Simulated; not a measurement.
# Ge6Sc2Cs2, a composed functional: a self-consistent calculation at fixed positions

Program: an electronic-structure code (development build), plane waves with its own PAW datasets. The cell is a known structure type with other elements put in, at an estimated volume. It was generated, and needn't be a real material.

## Input

Lengths are in Å, energies in eV and positions fractional. Keys for the starting density, mixing and convergence are left out.

```yaml
crystal:
  lattice:
    - [3.517626, 6.092706, 0.0]
    - [-3.517626, 6.092706, 0.0]
    - [0.0, 0.0, 5.841574]
  atoms:
    - { symbol: Ge, position: [0.163, 0.163, 0.25] }
    - { symbol: Ge, position: [0.837, 0.326, 0.75] }
    - { symbol: Ge, position: [0.674, 0.163, 0.25] }
    - { symbol: Ge, position: [0.837, 0.837, 0.75] }
    - { symbol: Ge, position: [0.163, 0.674, 0.25] }
    - { symbol: Ge, position: [0.326, 0.837, 0.75] }
    - { symbol: Sc, position: [0.0, 0.0, 0.0] }
    - { symbol: Sc, position: [0.0, 0.0, 0.5] }
    - { symbol: Cs, position: [0.3333, 0.3334, 0.75] }
    - { symbol: Cs, position: [0.6666, 0.6667, 0.25] }
kpoints:
  mp_grid: { grid: [2, 2, 2], shift: [0, 0, 0] }
magnetization:
  spin_polarized: false
scf:
  occupations: { method: fermi_dirac }
hamiltonian:
  pseudopotentials: { kind: paw }
  xc: { exchange: pbe, correlation: pbe, exx: { coeff: 0.311 } }
basis:
  ecutwfc: 420
```

## Result

The hybrid ran on the mesh above. Its free energy and density were then corrected to a 3×3×3 mesh, by adding the change that a PBE run showed between the two meshes.

- Free energy: -41392.9704 eV per cell, -4139.2970 eV per atom (its zero depends on the PAW datasets)
- Valence electrons: 124
- k-points at the start of the run: 6
- Spin: not polarised

Electrons near each atom are the smooth valence density's integral over a sphere (radii in Å: Ge 1.40, Sc 1.40, Cs 1.40). The spheres may overlap, only waves up to 11 Å⁻¹ are summed, and the values aren't ionic charges.

| Atom | Electrons |
|---|---|
| Ge 1 | 12.74 |
| Ge 2 | 12.77 |
| Ge 3 | 12.77 |
| Ge 4 | 12.74 |
| Ge 5 | 12.78 |
| Ge 6 | 12.78 |
| Sc 7 | 10.27 |
| Sc 8 | 10.27 |
| Cs 9 | 6.75 |
| Cs 10 | 6.75 |

Long-wave Fourier components of the smooth valence density, as its integral over the cell times exp(-iG·r), in electrons:

| h k l | d, Å | Re | Im |
|---|---|---|---|
| 0 1 0 | 6.093 | 26.7 | 0.01 |
| 1 0 0 | 6.093 | 26.7 | -0.01 |
| 1 1 0 | 6.093 | 26.7 | 0.00 |
| 0 1 1 | 4.217 | -9.86 | 0.01 |
| 0 1 -1 | 4.217 | 9.86 | -0.01 |
| 1 0 1 | 4.217 | -9.86 | -0.01 |
| 1 0 -1 | 4.217 | 9.86 | 0.01 |
| 1 1 1 | 4.217 | 9.91 | 0.00 |
| 1 1 -1 | 4.217 | -9.91 | 0.00 |
| 1 -1 0 | 3.518 | 1.52 | 0.04 |
| 1 2 0 | 3.518 | 1.65 | -0.02 |
| 2 1 0 | 3.518 | 1.65 | 0.02 |
| 0 2 0 | 3.046 | -19.3 | -0.01 |
| 2 0 0 | 3.046 | -19.3 | 0.01 |

This state isn't known to be the ground state.
